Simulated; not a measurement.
# ThPd2Ge2, revPBE: a self-consistent calculation at fixed positions

Program: an electronic-structure code (development build), plane waves with its own PAW datasets. The cell matches entry 1539345 of the Crystallography Open Database, at 1.031 times its volume per atom.

## Input

Lengths are in Å, energies in eV and positions fractional. Keys for the starting density, mixing and convergence are left out.

```yaml
crystal:
  lattice:
    - [-2.16932142, 2.16932142, 5.10333496]
    - [2.16932142, -2.16932142, 5.10333496]
    - [2.16932142, 2.16932142, -5.10333496]
  atoms:
    - { symbol: Th, position: [0.0, 0.0, 0.0] }
    - { symbol: Pd, position: [0.75, 0.25, 0.5] }
    - { symbol: Pd, position: [0.25, 0.75, 0.5] }
    - { symbol: Ge, position: [0.375, 0.375, 0.0] }
    - { symbol: Ge, position: [0.625, 0.625, 0.0] }
kpoints:
  mp_grid: { grid: [5, 5, 6], shift: [0.5, 0.5, 0.0] }
magnetization:
  spin_polarized: false
scf:
  occupations: { method: methfessel_paxton, width: 0.1572 }
  lower_state_search: "off"
hamiltonian:
  pseudopotentials: { kind: paw }
  xc: revpbe
basis:
  ecutwfc: 420
```

## Result

- Free energy: -35805.3394 eV per cell, -7161.0679 eV per atom (its zero depends on the PAW datasets)
- Energy extrapolated to zero smearing: -35805.3395 eV per cell
- Valence electrons: 76
- k-points at the start of the run: 48
- Spin: not polarised

Electrons near each atom are the smooth valence density's integral over a sphere (radii in Å: Th 1.40, Pd 1.40, Ge 1.40). The spheres may overlap, only waves up to 11 Å⁻¹ are summed, and the values aren't ionic charges.

| Atom | Electrons |
|---|---|
| Th 1 | 8.43 |
| Pd 2 | 17.51 |
| Pd 3 | 17.51 |
| Ge 4 | 13.23 |
| Ge 5 | 13.23 |

Long-wave Fourier components of the smooth valence density, as its integral over the cell times exp(-iG·r), in electrons:

| h k l | d, Å | Re | Im |
|---|---|---|---|
| 1 1 -1 | 5.103 | -22.9 | 0.00 |
| 0 1 0 | 3.993 | -9.72 | 0.00 |
| 0 1 -1 | 3.993 | -9.72 | 0.00 |
| 1 0 0 | 3.993 | -9.72 | 0.00 |
| 1 0 -1 | 3.993 | -9.72 | 0.00 |
| 0 0 1 | 3.068 | -0.32 | 0.00 |
| 1 -1 0 | 3.068 | -0.31 | 0.00 |
| 1 2 -2 | 2.677 | 15.6 | 0.00 |
| 1 2 -1 | 2.677 | 15.6 | 0.00 |
| 2 1 -2 | 2.677 | 15.6 | 0.00 |
| 2 1 -1 | 2.677 | 15.6 | 0.00 |
| 0 2 -1 | 2.629 | 23.5 | 0.00 |
| 1 1 0 | 2.629 | 23.5 | 0.00 |
| 1 1 -2 | 2.629 | 23.5 | 0.00 |

This state isn't known to be the ground state.
